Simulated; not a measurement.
# BCoO3, CAM-B3LYP: a self-consistent calculation at fixed positions

Program: an electronic-structure code (development build), plane waves with its own PAW datasets. The cell is a known structure type with other elements put in, at an estimated volume. It was generated, and needn't be a real material.

## Input

Lengths are in Å, energies in eV and positions fractional. Keys for the starting density, mixing and convergence are left out.

```yaml
crystal:
  lattice:
    - [3.2539441, 0.0, 0.0]
    - [0.0, 3.2539441, 0.0]
    - [0.0, 0.0, 3.47760646]
  atoms:
    - { symbol: B, position: [0.0, 0.0, 0.0] }
    - { symbol: Co, position: [0.5, 0.5, 0.541], spin: 3.0 }
    - { symbol: O, position: [0.5, 0.5, 0.1148] }
    - { symbol: O, position: [0.5, 0.0, 0.6208] }
    - { symbol: O, position: [0.0, 0.5, 0.6208] }
kpoints:
  mp_grid: { grid: [6, 6, 5], shift: [0, 0, 0] }
magnetization:
  spin_polarized: true
scf:
  occupations: { method: cold, width: 0.085 }
hamiltonian:
  pseudopotentials: { kind: paw }
  xc: cam_b3lyp
basis:
  ecutwfc: 420
```

## Result

- Free energy: -6982.1351 eV per cell, -1396.4270 eV per atom (its zero depends on the PAW datasets)
- Energy extrapolated to zero smearing: -6982.1349 eV per cell
- Valence electrons: 38
- k-points at the start of the run: 30
- Spin: collinear
- Total spin moment of the cell: about 0.3 μB

Electrons near each atom are the smooth valence density's integral over a sphere (radii in Å: B 1.15, Co 1.39, O 0.95). The spheres may overlap, only waves up to 11 Å⁻¹ are summed, and the values aren't ionic charges. The spin moments are the program's own, from other spheres that don't overlap.

| Atom | Electrons | Spin moment, μB |
|---|---|---|
| B 1 | 1.97 | -0.22 |
| Co 2 | 21.93 | 0.31 |
| O 3 | 6.00 | 0.25 |
| O 4 | 6.02 | -0.01 |
| O 5 | 6.02 | -0.01 |

Long-wave Fourier components of the smooth valence density, as its integral over the cell times exp(-iG·r), in electrons:

| h k l | d, Å | Re | Im |
|---|---|---|---|
| 0 0 1 | 3.478 | -14.9 | 6.84 |
| 0 1 0 | 3.254 | -16.3 | 0.00 |
| 1 0 0 | 3.254 | -16.3 | 0.00 |
| 0 1 1 | 2.376 | 8.33 | -0.28 |
| 0 1 -1 | 2.376 | 8.33 | 0.28 |
| 1 0 1 | 2.376 | 8.33 | -0.28 |
| 1 0 -1 | 2.376 | 8.33 | 0.28 |
| 1 1 0 | 2.301 | 7.45 | 0.00 |
| 1 -1 0 | 2.301 | 7.45 | 0.00 |
| 1 1 1 | 1.919 | -2.31 | -3.61 |
| 1 1 -1 | 1.919 | -2.31 | 3.61 |
| 1 -1 1 | 1.919 | -2.31 | -3.61 |
| 1 -1 -1 | 1.919 | -2.31 | 3.61 |
| 0 0 2 | 1.739 | 8.01 | -11.5 |

A later search on this cell and these settings reached a lower state, so the state above isn't the ground state. A hybrid can settle in a wrong state on a partly filled d or f shell, so these values are doubtful.
